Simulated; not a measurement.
# Ru2Te4Ba2, PBE: a self-consistent calculation at fixed positions

Program: an electronic-structure code (development build), plane waves with its own PAW datasets. The cell is a known structure type with other elements put in, at an estimated volume. It was generated, and needn't be a real material.

## Input

Lengths are in Å, energies in eV and positions fractional. Keys for the starting density, mixing and convergence are left out.

```yaml
crystal:
  lattice:
    - [3.4708766, 5.57278551, 0.0]
    - [3.4708766, -5.57278551, 0.0]
    - [0.0, 0.0, -5.73027741]
  atoms:
    - { symbol: Ru, position: [0.0, 0.0, 0.0], spin: 2, spin_axis: [0.29241, -0.20243, -0.93462] }
    - { symbol: Ru, position: [0.0, 0.0, 0.5], spin: 2, spin_axis: [0.39351, -0.89767, 0.19833] }
    - { symbol: Te, position: [0.333, 0.167, 0.75] }
    - { symbol: Te, position: [0.667, 0.833, 0.25] }
    - { symbol: Te, position: [0.167, 0.333, 0.25] }
    - { symbol: Te, position: [0.833, 0.667, 0.75] }
    - { symbol: Ba, position: [0.344, 0.656, 0.75] }
    - { symbol: Ba, position: [0.656, 0.344, 0.25] }
kpoints:
  mp_grid: { grid: [3, 3, 3], shift: [0.5, 0.5, 0.0] }
magnetization:
  noncollinear: true
  spin_orbit: false
scf:
  occupations: { method: fermi_dirac, width: 0.0126 }
hamiltonian:
  pseudopotentials: { kind: paw }
  xc: pbe
basis:
  ecutwfc: 420
```

## Result

- Free energy: -51577.8331 eV per cell, -6447.2291 eV per atom (its zero depends on the PAW datasets)
- Energy extrapolated to zero smearing: -51577.8328 eV per cell
- Valence electrons: 116
- k-points at the start of the run: 8
- Spin: spinor wavefunctions, with every site's spin moment under 0.01 μB

Electrons near each atom are the smooth valence density's integral over a sphere (radii in Å: Ru 1.40, Te 1.40, Ba 1.40). The spheres may overlap, only waves up to 11 Å⁻¹ are summed, and the values aren't ionic charges.

| Atom | Electrons |
|---|---|
| Ru 1 | 15.65 |
| Ru 2 | 15.65 |
| Te 3 | 14.48 |
| Te 4 | 14.48 |
| Te 5 | 14.48 |
| Te 6 | 14.48 |
| Ba 7 | 7.44 |
| Ba 8 | 7.44 |

Long-wave Fourier components of the smooth valence density, as its integral over the cell times exp(-iG·r), in electrons:

| h k l | d, Å | Re | Im |
|---|---|---|---|
| 0 1 0 | 5.892 | 19.9 | 0.00 |
| 1 0 0 | 5.892 | 19.9 | 0.00 |
| 1 -1 0 | 5.573 | 49.1 | 0.00 |
| 0 1 1 | 4.108 | -8.79 | 0.00 |
| 0 1 -1 | 4.108 | 8.79 | 0.00 |
| 1 0 1 | 4.108 | 8.79 | 0.00 |
| 1 0 -1 | 4.108 | -8.79 | 0.00 |
| 1 -1 1 | 3.995 | 30.3 | 0.00 |
| 1 -1 -1 | 3.995 | -30.3 | 0.00 |
| 1 1 0 | 3.471 | -11.7 | 0.00 |
| 1 -2 0 | 3.276 | 28.3 | 0.00 |
| 2 -1 0 | 3.276 | 28.3 | 0.00 |
| 0 2 0 | 2.946 | -2.04 | 0.00 |
| 2 0 0 | 2.946 | -2.04 | 0.00 |

This state isn't known to be the ground state.
